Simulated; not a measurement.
# Cl8Pd2Dy4, r2SCAN +U: a self-consistent calculation at fixed positions

Program: an electronic-structure code (development build), plane waves with its own PAW datasets. The cell is a known structure type with other elements put in, at an estimated volume. It was generated, and needn't be a real material.

## Input

Lengths are in Å, energies in eV and positions fractional. Keys for the starting density, mixing and convergence are left out.

```yaml
crystal:
  lattice:
    - [5.185335, 4.138296, 0.0]
    - [5.185335, -4.138296, 0.0]
    - [0.0, 0.0, -8.304349]
  atoms:
    - { symbol: Cl, position: [0.7716, 0.7716, 0.0] }
    - { symbol: Cl, position: [0.7284, 0.7284, 0.5] }
    - { symbol: Cl, position: [0.2284, 0.2284, 0.0] }
    - { symbol: Cl, position: [0.2716, 0.2716, 0.5] }
    - { symbol: Pd, position: [0.0, 0.0, 0.0] }
    - { symbol: Pd, position: [0.5, 0.5, 0.5] }
    - { symbol: Dy, position: [0.9777, 0.5223, 0.75] }
    - { symbol: Dy, position: [0.5223, 0.9777, 0.25] }
    - { symbol: Dy, position: [0.0223, 0.4777, 0.25] }
    - { symbol: Dy, position: [0.4777, 0.0223, 0.75] }
    - { symbol: Cl, position: [0.815, 0.185, 0.794] }
    - { symbol: Cl, position: [0.685, 0.315, 0.294] }
    - { symbol: Cl, position: [0.185, 0.815, 0.206] }
    - { symbol: Cl, position: [0.315, 0.685, 0.706] }
kpoints:
  mp_grid: { grid: [3, 3, 2], shift: [0.0, 0.0, 0.5] }
magnetization:
  spin_polarized: false
scf:
  occupations: { method: methfessel_paxton, width: 0.1338 }
hamiltonian:
  pseudopotentials: { kind: paw }
  xc: r2scan
  hubbard:
    projectors: all-electron-ortho-atomic
    sites: [{ species: Dy, l: f, u_eff: 5.81 }]
basis:
  ecutwfc: 500
```

## Result

- Free energy: -65112.7224 eV per cell, -4650.9087 eV per atom (its zero depends on the PAW datasets)
- Energy extrapolated to zero smearing: -65112.7232 eV per cell
- Valence electrons: 172
- k-points at the start of the run: 9 (the crystal's symmetry wasn't imposed)
- Spin: not polarised

Electrons near each atom are the smooth valence density's integral over a sphere (radii in Å: Cl 1.28, Pd 1.40, Dy 1.40). The spheres may overlap, only waves up to 11 Å⁻¹ are summed, and the values aren't ionic charges.

| Atom | Electrons |
|---|---|
| Cl 1 | 6.36 |
| Cl 2 | 6.36 |
| Cl 3 | 6.36 |
| Cl 4 | 6.36 |
| Pd 5 | 17.63 |
| Pd 6 | 17.63 |
| Dy 7 | 17.92 |
| Dy 8 | 17.92 |
| Dy 9 | 17.92 |
| Dy 10 | 17.92 |
| Cl 11 | 6.39 |
| Cl 12 | 6.39 |
| Cl 13 | 6.39 |
| Cl 14 | 6.39 |

Eigenvalues of the Hubbard occupation matrices (for one spin):

- Dy 7 4f: 0.00 0.00 1.00 1.00 1.00 1.00 1.00
- Dy 8 4f: 0.00 0.00 1.00 1.00 1.00 1.00 1.00
- Dy 9 4f: 0.00 0.00 1.00 1.00 1.00 1.00 1.00
- Dy 10 4f: 0.00 0.00 1.00 1.00 1.00 1.00 1.00

Long-wave Fourier components of the smooth valence density, as its integral over the cell times exp(-iG·r), in electrons:

| h k l | d, Å | Re | Im |
|---|---|---|---|
| 1 1 0 | 5.185 | -33.9 | 0.01 |
| 0 1 1 | 5.103 | 36.1 | -0.03 |
| 0 1 -1 | 5.103 | 36.1 | -0.03 |
| 1 0 1 | 5.103 | 36.1 | -0.03 |
| 1 0 -1 | 5.103 | 36.1 | -0.03 |
| 0 0 2 | 4.152 | -29.7 | 0.00 |
| 1 -1 0 | 4.138 | -24.0 | 0.00 |
| 1 -1 1 | 3.704 | 3.54 | 0.00 |
| 1 -1 -1 | 3.704 | -3.54 | 0.00 |
| 0 1 2 | 3.494 | 8.07 | 0.00 |
| 0 1 -2 | 3.494 | -8.07 | 0.00 |
| 1 0 2 | 3.494 | -8.07 | 0.00 |
| 1 0 -2 | 3.494 | 8.07 | 0.00 |
| 1 1 2 | 3.241 | 50.4 | 0.00 |

This state isn't known to be the ground state.
